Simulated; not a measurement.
# S4Ba2Au2, a composed functional: a self-consistent calculation at fixed positions

Program: an electronic-structure code (development build), plane waves with its own PAW datasets. The cell is a known structure type with other elements put in, then strained and with its atoms displaced. It was generated, and needn't be a real material.

## Input

Lengths are in Å, energies in eV and positions fractional. Keys for the starting density, mixing and convergence are left out.

```yaml
crystal:
  lattice:
    - [4.327009, 0.025774, 0.091081]
    - [0.025774, 4.723905, -0.026526]
    - [0.18284, -0.053249, 9.197776]
  atoms:
    - { symbol: S, position: [0.729316, 0.254892, 0.504527] }
    - { symbol: S, position: [0.27036, 0.741865, 0.500867] }
    - { symbol: S, position: [0.256246, 0.277763, 0.144575] }
    - { symbol: S, position: [0.742281, 0.748455, 0.847062] }
    - { symbol: Ba, position: [0.260041, 0.254239, 0.802679] }
    - { symbol: Ba, position: [0.751425, 0.732319, 0.198347] }
    - { symbol: Au, position: [0.268551, 0.263257, 0.419833] }
    - { symbol: Au, position: [0.739459, 0.738626, 0.594084] }
kpoints:
  mp_grid: { grid: [4, 4, 2], shift: [0.0, 0.0, 0.5] }
magnetization:
  spin_polarized: false
scf:
  occupations: { method: fermi_dirac }
  lower_state_search: "off"
hamiltonian:
  pseudopotentials: { kind: paw }
  xc: { exchange: rpbe, correlation: lyp }
basis:
  ecutwfc: 420
```

## Result

- Free energy: -41838.2538 eV per cell, -5229.7817 eV per atom (its zero depends on the PAW datasets)
- Energy extrapolated to zero smearing: -41838.2199 eV per cell
- Valence electrons: 82
- k-points at the start of the run: 16
- Spin: not polarised

Electrons near each atom are the smooth valence density's integral over a sphere (radii in Å: S 1.32, Ba 1.40, Au 1.40). The spheres may overlap, only waves up to 11 Å⁻¹ are summed, and the values aren't ionic charges.

| Atom | Electrons |
|---|---|
| S 1 | 5.76 |
| S 2 | 5.71 |
| S 3 | 5.40 |
| S 4 | 5.48 |
| Ba 5 | 7.37 |
| Ba 6 | 7.36 |
| Au 7 | 18.24 |
| Au 8 | 18.27 |

Long-wave Fourier components of the smooth valence density, as its integral over the cell times exp(-iG·r), in electrons:

| h k l | d, Å | Re | Im |
|---|---|---|---|
| 0 0 1 | 9.191 | -29.3 | 1.68 |
| 0 1 0 | 4.723 | -4.40 | 0.02 |
| 0 0 2 | 4.596 | 10.3 | -1.59 |
| 1 0 0 | 4.324 | -4.46 | 0.06 |
| 0 1 -1 | 4.221 | 12.9 | -0.52 |
| 0 1 1 | 4.181 | -9.78 | 1.45 |
| 1 0 1 | 3.976 | -8.42 | 0.25 |
| 1 0 -1 | 3.852 | 14.1 | 0.50 |
| 0 1 -2 | 3.313 | -21.5 | -2.97 |
| 0 1 2 | 3.275 | 20.2 | -1.61 |
| 1 0 2 | 3.216 | 19.3 | -2.85 |
| 1 1 0 | 3.208 | -32.1 | 1.26 |
| 1 -1 0 | 3.171 | 32.2 | -0.49 |
| 1 0 -2 | 3.087 | -21.7 | -1.54 |

This state isn't known to be the ground state.
